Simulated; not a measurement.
# La2Pt2Mg4, a composed functional: a self-consistent calculation at fixed positions

Program: an electronic-structure code (development build), plane waves with its own PAW datasets. The cell is a known structure type with other elements put in, then strained and with its atoms displaced. It was generated, and needn't be a real material.

## Input

Lengths are in Å, energies in eV and positions fractional. Keys for the starting density, mixing and convergence are left out.

```yaml
crystal:
  lattice:
    - [4.40493, -0.029017, -0.006931]
    - [2.237832, -5.386562, -0.017518]
    - [0.013709, -0.022804, -8.783308]
  atoms:
    - { symbol: La, position: [0.446719, 0.119613, 0.749021] }
    - { symbol: La, position: [0.546713, 0.889507, 0.247188] }
    - { symbol: Pt, position: [0.736087, 0.54841, 0.743204] }
    - { symbol: Pt, position: [0.258975, 0.456912, 0.243665] }
    - { symbol: Mg, position: [0.132749, 0.710129, 0.9411] }
    - { symbol: Mg, position: [0.845173, 0.322458, 0.437586] }
    - { symbol: Mg, position: [0.840668, 0.312446, 0.056332] }
    - { symbol: Mg, position: [0.170669, 0.688627, 0.562756] }
kpoints:
  mp_grid: { grid: [5, 4, 2], shift: [0.5, 0.0, 0.5] }
magnetization:
  spin_polarized: false
scf:
  occupations: { method: fermi_dirac, width: 0.0527 }
  lower_state_search: "off"
hamiltonian:
  pseudopotentials: { kind: paw }
  xc: { exchange: { slater: 0.26, rpbe: 0.74 }, correlation: pbe }
basis:
  ecutwfc: 420
```

## Result

- Free energy: -44937.2670 eV per cell, -5617.1584 eV per atom (its zero depends on the PAW datasets)
- Energy extrapolated to zero smearing: -44937.2404 eV per cell
- Valence electrons: 98
- k-points at the start of the run: 20
- Spin: not polarised

Electrons near each atom are the smooth valence density's integral over a sphere (radii in Å: La 1.40, Pt 1.40, Mg 1.40). The spheres may overlap, only waves up to 11 Å⁻¹ are summed, and the values aren't ionic charges.

| Atom | Electrons |
|---|---|
| La 1 | 8.16 |
| La 2 | 8.16 |
| Pt 3 | 16.91 |
| Pt 4 | 16.90 |
| Mg 5 | 8.89 |
| Mg 6 | 8.91 |
| Mg 7 | 8.90 |
| Mg 8 | 8.92 |

Long-wave Fourier components of the smooth valence density, as its integral over the cell times exp(-iG·r), in electrons:

| h k l | d, Å | Re | Im |
|---|---|---|---|
| 0 0 1 | 8.783 | 0.28 | 0.16 |
| 0 1 0 | 5.372 | -30.6 | 0.80 |
| 0 1 1 | 4.593 | -9.21 | 0.30 |
| 0 1 -1 | 4.572 | 12.2 | -0.58 |
| 0 0 2 | 4.392 | -17.3 | -2.48 |
| 1 1 0 | 4.094 | 1.13 | -0.56 |
| 1 0 0 | 4.057 | 4.73 | 0.13 |
| 1 1 1 | 3.718 | 11.5 | 2.20 |
| 1 1 -1 | 3.704 | -11.4 | 1.31 |
| 1 0 1 | 3.684 | -11.6 | -0.02 |
| 1 0 -1 | 3.682 | 14.1 | 0.26 |
| 0 1 2 | 3.409 | 8.54 | 2.09 |
| 0 1 -2 | 3.391 | 7.70 | -1.98 |
| 1 1 2 | 3.002 | 23.9 | -0.78 |

This state isn't known to be the ground state.
